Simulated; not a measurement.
# Ti8Pd11, r2SCAN: a self-consistent calculation at fixed positions

Program: an electronic-structure code (development build), plane waves with its own PAW datasets. The cell is a crystal's, with a point defect. It was generated, and needn't be a real material.

## Input

Lengths are in Å, energies in eV and positions fractional. Keys for the starting density, mixing and convergence are left out.

```yaml
crystal:
  lattice:
    - [0.003382, 4.620399, 0.114516]
    - [7.471117, -2.418753, -4.788572]
    - [-7.343987, 2.191202, -4.476468]
  atoms:
    - { symbol: Ti, position: [0.285486, 0.469037, 0.293552] }
    - { symbol: Ti, position: [0.351168, 0.978139, 0.746957] }
    - { symbol: Ti, position: [0.680827, 0.005322, 0.231144] }
    - { symbol: Ti, position: [0.682779, 0.499361, 0.672733] }
    - { symbol: Ti, position: [0.848376, 0.23352, 0.030513] }
    - { symbol: Ti, position: [0.904175, 0.726776, 0.544107] }
    - { symbol: Ti, position: [0.066981, 0.273983, 0.47944] }
    - { symbol: Ti, position: [0.129805, 0.772746, 0.954879] }
    - { symbol: Pd, position: [0.717915, 0.379236, 0.371035] }
    - { symbol: Pd, position: [0.720698, 0.870804, 0.860256] }
    - { symbol: Pd, position: [0.239574, 0.136018, 0.13208] }
    - { symbol: Pd, position: [0.274308, 0.639543, 0.634936] }
    - { symbol: Pd, position: [0.891843, 0.553087, 0.202354] }
    - { symbol: Pd, position: [0.891808, 0.048101, 0.666448] }
    - { symbol: Pd, position: [0.077549, 0.914153, 0.311562] }
    - { symbol: Pd, position: [0.047511, 0.38956, 0.808394] }
    - { symbol: Pd, position: [0.491638, 0.854604, 0.433956] }
    - { symbol: Pd, position: [0.505828, 0.336962, 0.927887] }
    - { symbol: Pd, position: [0.511801, 0.165725, 0.524245] }
kpoints:
  mp_grid: { grid: [4, 3, 3], shift: [0.5, 0.0, 0.0] }
magnetization:
  spin_polarized: false
scf:
  occupations: { method: fermi_dirac, width: 0.0348 }
  lower_state_search: "off"
hamiltonian:
  pseudopotentials: { kind: paw }
  xc: r2scan
basis:
  ecutwfc: 500
```

## Result

- Free energy: -96883.9334 eV per cell, -5099.1544 eV per atom (its zero depends on the PAW datasets)
- Energy extrapolated to zero smearing: -96883.8881 eV per cell
- Valence electrons: 294
- k-points at the start of the run: 18
- Spin: not polarised

Electrons near each atom are the smooth valence density's integral over a sphere (radii in Å: Ti 1.40, Pd 1.40). The spheres may overlap, only waves up to 11 Å⁻¹ are summed, and the values aren't ionic charges.

| Atom | Electrons |
|---|---|
| Ti 1 | 10.91 |
| Ti 2 | 10.98 |
| Ti 3 | 10.96 |
| Ti 4 | 10.99 |
| Ti 5 | 10.86 |
| Ti 6 | 11.05 |
| Ti 7 | 11.02 |
| Ti 8 | 10.66 |
| Pd 9 | 17.74 |
| Pd 10 | 17.48 |
| Pd 11 | 17.42 |
| Pd 12 | 17.61 |
| Pd 13 | 17.42 |
| Pd 14 | 17.52 |
| Pd 15 | 17.43 |
| Pd 16 | 17.39 |
| Pd 17 | 17.52 |
| Pd 18 | 17.35 |
| Pd 19 | 17.61 |

Long-wave Fourier components of the smooth valence density, as its integral over the cell times exp(-iG·r), in electrons:

| h k l | d, Å | Re | Im |
|---|---|---|---|
| 0 1 0 | 7.946 | 10.9 | -17.4 |
| 0 0 1 | 7.755 | -28.4 | 4.48 |
| 0 1 -1 | 7.407 | 5.35 | -13.6 |
| 0 1 1 | 4.627 | -10.5 | -13.7 |
| 1 0 0 | 4.410 | 11.6 | 10.3 |
| 0 2 -1 | 4.407 | -4.86 | 22.4 |
| 1 -1 1 | 4.404 | -14.7 | -6.60 |
| 0 1 -2 | 4.308 | 8.40 | -10.7 |
| 1 -1 0 | 4.215 | -16.8 | -11.3 |
| 1 0 1 | 4.052 | 10.0 | -8.38 |
| 0 2 0 | 3.973 | 10.6 | 29.5 |
| 0 0 2 | 3.877 | -11.8 | 9.96 |
| 0 2 -2 | 3.704 | 20.3 | 8.11 |
| 1 -2 1 | 3.679 | 5.18 | 7.50 |

This state isn't known to be the ground state.
